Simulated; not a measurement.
# C8Ce6Be2, a composed functional +U: a self-consistent calculation at fixed positions

Program: an electronic-structure code (development build), plane waves with its own PAW datasets. The cell is a known structure type with other elements put in, then strained and with its atoms displaced. It was generated, and needn't be a real material.

## Input

Lengths are in Å, energies in eV and positions fractional. Keys for the starting density, mixing and convergence are left out.

```yaml
crystal:
  lattice:
    - [6.245016, 0.000738, 0.001487]
    - [3.121702, -6.815521, -0.000555]
    - [1.651651, -0.00095, -6.013449]
  atoms:
    - { symbol: C, position: [0.301649, 0.258936, 0.911674] }
    - { symbol: C, position: [0.450205, 0.263306, 0.076866] }
    - { symbol: C, position: [0.702576, 0.742438, 0.08982] }
    - { symbol: C, position: [0.543818, 0.737072, 0.918063] }
    - { symbol: C, position: [0.042335, 0.746275, 0.409687] }
    - { symbol: C, position: [0.206075, 0.746157, 0.582001] }
    - { symbol: C, position: [0.959818, 0.250184, 0.569699] }
    - { symbol: C, position: [0.791944, 0.253834, 0.428829] }
    - { symbol: Ce, position: [0.195563, 0.61646, 0.993731] }
    - { symbol: Ce, position: [0.808485, 0.383136, 0.009773] }
    - { symbol: Ce, position: [0.312297, 0.380671, 0.500772] }
    - { symbol: Ce, position: [0.687973, 0.619622, 0.509883] }
    - { symbol: Ce, position: [0.755858, 4.3e-05, 0.755441] }
    - { symbol: Ce, position: [0.246616, 0.006874, 0.23819] }
    - { symbol: Be, position: [0.276455, 0.000203, 0.729725] }
    - { symbol: Be, position: [0.727602, 0.003674, 0.264851] }
kpoints:
  mp_grid: { grid: [3, 3, 3], shift: [0.0, 0.0, 0.0] }
magnetization:
  spin_polarized: false
scf:
  occupations: { method: gaussian, width: 0.0881 }
hamiltonian:
  pseudopotentials: { kind: paw }
  xc: { exchange: { b88: 0.72, rpbe: 0.28 }, correlation: pbesol }
  hubbard:
    projectors: all-electron-ortho-atomic
    sites: [{ species: Ce, l: f, u_eff: 6.87 }]
basis:
  ecutwfc: 420
```

## Result

- Free energy: -41836.8885 eV per cell, -2614.8055 eV per atom (its zero depends on the PAW datasets)
- Energy extrapolated to zero smearing: -41836.8534 eV per cell
- Valence electrons: 108
- k-points at the start of the run: 14
- Spin: not polarised

Electrons near each atom are the smooth valence density's integral over a sphere (radii in Å: C 1.06, Ce 1.40, Be 1.31). The spheres may overlap, only waves up to 11 Å⁻¹ are summed, and the values aren't ionic charges.

| Atom | Electrons |
|---|---|
| C 1 | 3.83 |
| C 2 | 3.82 |
| C 3 | 3.71 |
| C 4 | 3.74 |
| C 5 | 3.69 |
| C 6 | 3.70 |
| C 7 | 3.85 |
| C 8 | 3.87 |
| Ce 9 | 9.35 |
| Ce 10 | 9.34 |
| Ce 11 | 9.33 |
| Ce 12 | 9.33 |
| Ce 13 | 9.33 |
| Ce 14 | 9.33 |
| Be 15 | 1.48 |
| Be 16 | 1.48 |

Eigenvalues of the Hubbard occupation matrices (for one spin):

- Ce 9 4f: 0.01 0.01 0.01 0.01 0.02 0.02 0.27
- Ce 10 4f: 0.01 0.01 0.01 0.01 0.01 0.02 0.31
- Ce 11 4f: 0.01 0.01 0.01 0.01 0.02 0.02 0.27
- Ce 12 4f: 0.01 0.01 0.01 0.01 0.02 0.02 0.27
- Ce 13 4f: 0.00 0.01 0.01 0.01 0.01 0.02 0.32
- Ce 14 4f: 0.00 0.01 0.01 0.01 0.01 0.02 0.31

Long-wave Fourier components of the smooth valence density, as its integral over the cell times exp(-iG·r), in electrons:

| h k l | d, Å | Re | Im |
|---|---|---|---|
| 0 1 0 | 6.816 | -7.22 | -0.44 |
| 0 0 1 | 6.014 | 0.40 | 0.31 |
| 1 0 0 | 5.509 | -0.73 | -0.21 |
| 1 1 0 | 5.508 | 0.42 | 0.10 |
| 1 1 1 | 4.663 | -11.4 | 0.29 |
| 1 0 1 | 4.663 | -11.0 | -1.15 |
| 0 1 1 | 4.510 | -0.86 | 0.00 |
| 0 1 -1 | 4.509 | 0.49 | 0.42 |
| 1 0 -1 | 3.647 | 2.81 | 0.05 |
| 1 1 -1 | 3.646 | 4.51 | -0.29 |
| 1 -1 0 | 3.628 | 1.18 | 0.14 |
| 1 2 0 | 3.627 | 0.24 | 0.05 |
| 0 2 0 | 3.408 | -7.05 | -0.60 |
| 1 2 1 | 3.351 | -20.0 | 1.48 |

This state isn't known to be the ground state.
